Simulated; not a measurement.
# OC, PBE: a self-consistent calculation at fixed positions

Program: an electronic-structure code (development build), plane waves with its own PAW datasets. The system is an isolated atom, molecule or cluster in a periodic box.

## Input

Lengths are in Å, energies in eV and positions fractional. Keys for the starting density, mixing and convergence are left out.

```yaml
crystal:
  lattice:
    - [10.493508, 0.0, 0.0]
    - [0.0, 10.127438, 0.0]
    - [0.0, 0.0, 8.111015]
  atoms:
    - { symbol: O, position: [0.670695, 0.017204, 0.368282] }
    - { symbol: C, position: [0.749293, 0.15464, 0.340384] }
kpoints:
  mp_grid: { grid: [1, 1, 1], shift: [0.0, 0.0, 0.0] }
magnetization:
  spin_polarized: false
scf:
  occupations: { method: fermi_dirac }
  lower_state_search: "off"
hamiltonian:
  pseudopotentials: { kind: paw }
  xc: pbe
basis:
  ecutwfc: 420
```

## Result

- Free energy: -811.4736 eV per cell, -405.7368 eV per atom (its zero depends on the PAW datasets)
- Energy extrapolated to zero smearing: -811.4736 eV per cell
- Valence electrons: 10
- k-points at the start of the run: 1
- Spin: not polarised

Electrons near each atom are the smooth valence density's integral over a sphere (radii in Å: O 0.95, C 1.06). The spheres may overlap, only waves up to 11 Å⁻¹ are summed, and the values aren't ionic charges.

| Atom | Electrons |
|---|---|
| O 1 | 5.30 |
| C 2 | 3.03 |

Long-wave Fourier components of the smooth valence density, as its integral over the cell times exp(-iG·r), in electrons:

| h k l | d, Å | Re | Im |
|---|---|---|---|
| 1 0 0 | 10.493 | -2.87 | 8.86 |
| 0 1 0 | 10.127 | 7.95 | -3.61 |
| 0 0 1 | 8.111 | -5.83 | -7.25 |
| 1 1 0 | 7.287 | 0.58 | 7.26 |
| 1 -1 0 | 7.287 | -6.12 | 6.65 |
| 1 0 1 | 6.417 | 8.30 | -3.15 |
| 1 0 -1 | 6.417 | -4.62 | -7.14 |
| 0 1 1 | 6.331 | -7.54 | -3.82 |
| 0 1 -1 | 6.331 | -2.06 | 7.56 |
| 1 1 1 | 5.421 | 5.24 | -5.00 |
| 1 1 -1 | 5.421 | -5.16 | -3.76 |
| 1 -1 1 | 5.421 | 8.30 | 0.51 |
| 1 -1 -1 | 5.421 | -1.28 | -8.48 |
| 2 0 0 | 5.247 | -6.03 | -4.58 |

This state isn't known to be the ground state.
